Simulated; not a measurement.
# HV, PBE: a self-consistent calculation at fixed positions

Program: an electronic-structure code (development build), plane waves with its own PAW datasets. The cell is a known structure type with other elements put in, then strained and with its atoms displaced. It was generated, and needn't be a real material.

## Input

Lengths are in Å, energies in eV and positions fractional. Keys for the starting density, mixing and convergence are left out.

```yaml
crystal:
  lattice:
    - [2.626029, 0.006248, 0.015114]
    - [0.006248, 2.59981, 0.006288]
    - [0.015114, 0.006288, 2.572977]
  atoms:
    - { symbol: H, position: [0.976534, 0.912754, 0.979491] }
    - { symbol: V, position: [0.551635, 0.447051, 0.492165] }
kpoints:
  mp_grid: { grid: [7, 7, 7], shift: [0.0, 0.0, 0.5] }
magnetization:
  spin_polarized: false
scf:
  occupations: { method: fermi_dirac }
  lower_state_search: "off"
hamiltonian:
  pseudopotentials: { kind: paw }
  xc: pbe
basis:
  ecutwfc: 420
```

## Result

- Free energy: -2927.5631 eV per cell, -1463.7815 eV per atom (its zero depends on the PAW datasets)
- Energy extrapolated to zero smearing: -2927.5369 eV per cell
- Valence electrons: 14
- k-points at the start of the run: 172
- Spin: not polarised

Electrons near each atom are the smooth valence density's integral over a sphere (radii in Å: H 0.66, V 1.40). The spheres may overlap, only waves up to 11 Å⁻¹ are summed, and the values aren't ionic charges.

| Atom | Electrons |
|---|---|
| H 1 | 0.60 |
| V 2 | 12.36 |

Long-wave Fourier components of the smooth valence density, as its integral over the cell times exp(-iG·r), in electrons:

| h k l | d, Å | Re | Im |
|---|---|---|---|
| 1 0 0 | 2.626 | -6.57 | 2.51 |
| 0 1 0 | 2.600 | -6.58 | -2.13 |
| 0 0 1 | 2.573 | -6.83 | -0.29 |
| 1 1 0 | 1.852 | 5.43 | 0.27 |
| 1 0 1 | 1.849 | 5.29 | -1.30 |
| 1 -1 0 | 1.843 | 4.39 | -3.27 |
| 0 1 1 | 1.833 | 4.99 | 2.12 |
| 1 0 -1 | 1.827 | 5.07 | -1.84 |
| 0 1 -1 | 1.824 | 5.17 | 1.56 |
| 1 1 1 | 1.511 | -3.61 | -0.06 |
| 1 -1 1 | 1.502 | -2.85 | 2.07 |
| 1 -1 -1 | 1.495 | -2.62 | 2.29 |
| 1 1 -1 | 1.495 | -3.51 | 0.26 |
| 2 0 0 | 1.313 | 2.52 | -1.75 |

This state isn't known to be the ground state.
